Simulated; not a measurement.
# KSe, PBE: a self-consistent calculation at fixed positions

Program: an electronic-structure code (development build), plane waves with its own PAW datasets. The cell is a known structure type with other elements put in, then strained and with its atoms displaced. It was generated, and needn't be a real material.

## Input

Lengths are in Å, energies in eV and positions fractional. Keys for the starting density, mixing and convergence are left out.

```yaml
crystal:
  lattice:
    - [-0.014286, 3.217782, 3.232144]
    - [3.229591, 0.004167, 3.213691]
    - [3.237171, 3.206909, -0.003413]
  atoms:
    - { symbol: K, position: [0.984411, 0.997604, 0.005985] }
    - { symbol: Se, position: [0.463284, 0.557716, 0.506895] }
kpoints:
  mp_grid: { grid: [5, 5, 5], shift: [0.0, 0.0, 0.0] }
magnetization:
  spin_polarized: false
scf:
  occupations: { method: fermi_dirac }
  lower_state_search: "off"
hamiltonian:
  pseudopotentials: { kind: paw }
  xc: pbe
basis:
  ecutwfc: 420
```

## Result

- Free energy: -7007.6967 eV per cell, -3503.8484 eV per atom (its zero depends on the PAW datasets)
- Energy extrapolated to zero smearing: -7007.6194 eV per cell
- Valence electrons: 25
- k-points at the start of the run: 63
- Spin: not polarised

Electrons near each atom are the smooth valence density's integral over a sphere (radii in Å: K 1.40, Se 1.40). The spheres may overlap, only waves up to 11 Å⁻¹ are summed, and the values aren't ionic charges.

| Atom | Electrons |
|---|---|
| K 1 | 7.88 |
| Se 2 | 14.77 |

Long-wave Fourier components of the smooth valence density, as its integral over the cell times exp(-iG·r), in electrons:

| h k l | d, Å | Re | Im |
|---|---|---|---|
| 1 0 0 | 3.741 | -6.05 | -2.24 |
| 0 0 1 | 3.724 | -6.34 | 0.31 |
| 1 1 1 | 3.719 | -6.17 | 2.60 |
| 0 1 0 | 3.712 | -5.54 | 4.45 |
| 0 1 1 | 3.240 | 15.9 | -4.64 |
| 1 1 0 | 3.224 | 16.6 | -0.90 |
| 1 0 1 | 3.210 | 16.5 | 2.44 |
| 1 0 -1 | 2.293 | 12.1 | 2.89 |
| 1 -1 0 | 2.283 | 10.9 | 5.22 |
| 2 1 1 | 2.280 | 12.4 | 1.12 |
| 1 1 2 | 2.278 | 12.2 | -1.76 |
| 1 2 1 | 2.278 | 11.2 | -4.17 |
| 0 1 -1 | 2.270 | 11.9 | -2.56 |
| 1 -1 -1 | 1.957 | -3.28 | -4.16 |

This state isn't known to be the ground state.
